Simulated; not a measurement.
# O8Tb2Al2, a composed functional: a self-consistent calculation at fixed positions

Program: an electronic-structure code (development build), plane waves with its own PAW datasets. The cell is a known structure type with other elements put in, at an estimated volume. It was generated, and needn't be a real material.

## Input

Lengths are in Å, energies in eV and positions fractional. Keys for the starting density, mixing and convergence are left out.

```yaml
crystal:
  lattice:
    - [-3.573897, 3.573897, 3.154027]
    - [3.573897, -3.573897, 3.154027]
    - [3.573897, 3.573897, -3.154027]
  atoms:
    - { symbol: O, position: [0.54, 0.35, 0.19] }
    - { symbol: O, position: [0.1, 0.41, 0.31] }
    - { symbol: O, position: [0.16, 0.35, 0.81] }
    - { symbol: O, position: [0.1, 0.79, 0.69] }
    - { symbol: O, position: [0.21, 0.9, 0.31] }
    - { symbol: O, position: [0.65, 0.46, 0.81] }
    - { symbol: O, position: [0.59, 0.9, 0.69] }
    - { symbol: O, position: [0.65, 0.84, 0.19] }
    - { symbol: Tb, position: [0.0, 0.0, 0.0] }
    - { symbol: Tb, position: [0.75, 0.25, 0.5] }
    - { symbol: Al, position: [0.5, 0.5, 0.0] }
    - { symbol: Al, position: [0.25, 0.75, 0.5] }
kpoints:
  mp_grid: { grid: [4, 4, 4], shift: [0.0, 0.0, 0.0] }
magnetization:
  spin_polarized: false
scf:
  occupations: { method: fermi_dirac }
  lower_state_search: standard
hamiltonian:
  pseudopotentials: { kind: paw }
  xc: { exchange: r2scan, correlation: pbesol }
basis:
  ecutwfc: 500
```

## Result

- Free energy: -25576.8424 eV per cell, -2131.4035 eV per atom (its zero depends on the PAW datasets)
- Energy extrapolated to zero smearing: -25576.6194 eV per cell
- Valence electrons: 92
- k-points at the start of the run: 36 (the crystal's symmetry wasn't imposed)
- Spin: not polarised

Electrons near each atom are the smooth valence density's integral over a sphere (radii in Å: O 0.95, Tb 1.40, Al 1.40). The spheres may overlap, only waves up to 11 Å⁻¹ are summed, and the values aren't ionic charges.

| Atom | Electrons |
|---|---|
| O 1 | 5.71 |
| O 2 | 5.71 |
| O 3 | 5.71 |
| O 4 | 5.71 |
| O 5 | 5.71 |
| O 6 | 5.71 |
| O 7 | 5.71 |
| O 8 | 5.71 |
| Tb 9 | 16.61 |
| Tb 10 | 16.61 |
| Al 11 | 6.02 |
| Al 12 | 6.02 |

Long-wave Fourier components of the smooth valence density, as its integral over the cell times exp(-iG·r), in electrons:

| h k l | d, Å | Re | Im |
|---|---|---|---|
| 1 0 0 | 4.730 | 10.2 | 10.2 |
| 0 1 0 | 4.730 | 10.2 | -10.2 |
| 0 1 -1 | 4.730 | 10.2 | 10.2 |
| 1 0 -1 | 4.730 | 10.2 | -10.2 |
| 1 -1 1 | 3.574 | 32.7 | 0.00 |
| 1 -1 -1 | 3.574 | 32.7 | 0.00 |
| 1 0 1 | 2.851 | 4.71 | -4.73 |
| 1 0 -2 | 2.851 | 4.71 | 4.73 |
| 2 -1 0 | 2.851 | 4.73 | -4.71 |
| 2 -1 -1 | 2.851 | 4.73 | 4.71 |
| 0 1 1 | 2.851 | 4.71 | 4.73 |
| 0 1 -2 | 2.851 | 4.71 | -4.73 |
| 1 -2 0 | 2.851 | 4.73 | -4.71 |
| 1 -2 1 | 2.851 | 4.73 | 4.71 |

This state isn't known to be the ground state.
